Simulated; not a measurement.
# Re2V2Ge2, PBEsol with spin-orbit coupling: a self-consistent calculation at fixed positions

Program: an electronic-structure code (development build), plane waves with its own PAW datasets. The cell is a known structure type with other elements put in, at an estimated volume. It was generated, and needn't be a real material.

## Input

Lengths are in Å, energies in eV and positions fractional. Keys for the starting density, mixing and convergence are left out.

```yaml
crystal:
  lattice:
    - [3.170544, 0.0, 0.0]
    - [0.0, 3.170544, 0.0]
    - [0.0, 0.0, 7.994353]
  atoms:
    - { symbol: Re, position: [0.75, 0.75, 0.73063], spin: 2, spin_axis: [0.0, 0.0, 1.0] }
    - { symbol: Re, position: [0.25, 0.25, 0.26937], spin: 2, spin_axis: [0.0, 0.0, 1.0] }
    - { symbol: V, position: [0.25, 0.25, 0.9146], spin: 2, spin_axis: [0.0, 0.0, 1.0] }
    - { symbol: V, position: [0.75, 0.75, 0.0854], spin: 2, spin_axis: [0.0, 0.0, 1.0] }
    - { symbol: Ge, position: [0.75, 0.75, 0.4152] }
    - { symbol: Ge, position: [0.25, 0.25, 0.5848] }
kpoints:
  mp_grid: { grid: [6, 6, 3], shift: [0.0, 0.0, 0.0] }
magnetization:
  noncollinear: true
  spin_orbit: true
scf:
  occupations: { method: fermi_dirac }
hamiltonian:
  pseudopotentials: { kind: paw_fr }
  xc: pbesol
basis:
  ecutwfc: 420
```

## Result

- Free energy: -35805.4557 eV per cell, -5967.5760 eV per atom (its zero depends on the PAW datasets)
- Energy extrapolated to zero smearing: -35805.4182 eV per cell
- Valence electrons: 84
- k-points at the start of the run: 20
- Spin: spinor wavefunctions, with every site's spin moment under 0.01 μB

Electrons near each atom are the smooth valence density's integral over a sphere (radii in Å: Re 1.40, V 1.40, Ge 1.40). The spheres may overlap, only waves up to 11 Å⁻¹ are summed, and the values aren't ionic charges.

| Atom | Electrons |
|---|---|
| Re 1 | 14.03 |
| Re 2 | 14.03 |
| V 3 | 12.52 |
| V 4 | 12.52 |
| Ge 5 | 13.88 |
| Ge 6 | 13.88 |

Long-wave Fourier components of the smooth valence density, as its integral over the cell times exp(-iG·r), in electrons:

| h k l | d, Å | Re | Im |
|---|---|---|---|
| 0 0 1 | 7.994 | -5.10 | 0.00 |
| 0 0 2 | 3.997 | -0.15 | 0.00 |
| 0 1 1 | 2.947 | 2.04 | 0.00 |
| 0 1 -1 | 2.947 | -2.04 | 0.00 |
| 1 0 1 | 2.947 | 2.04 | 0.00 |
| 1 0 -1 | 2.947 | -2.04 | 0.00 |
| 0 0 3 | 2.665 | 5.03 | 0.00 |
| 0 1 2 | 2.484 | 0.63 | 0.00 |
| 0 1 -2 | 2.484 | -0.63 | 0.00 |
| 1 0 2 | 2.484 | 0.63 | 0.00 |
| 1 0 -2 | 2.484 | -0.63 | 0.00 |
| 1 1 0 | 2.242 | -39.9 | 0.00 |
| 1 -1 0 | 2.242 | 39.9 | 0.00 |
| 1 1 1 | 2.159 | 4.12 | 0.00 |

This state isn't known to be the ground state.
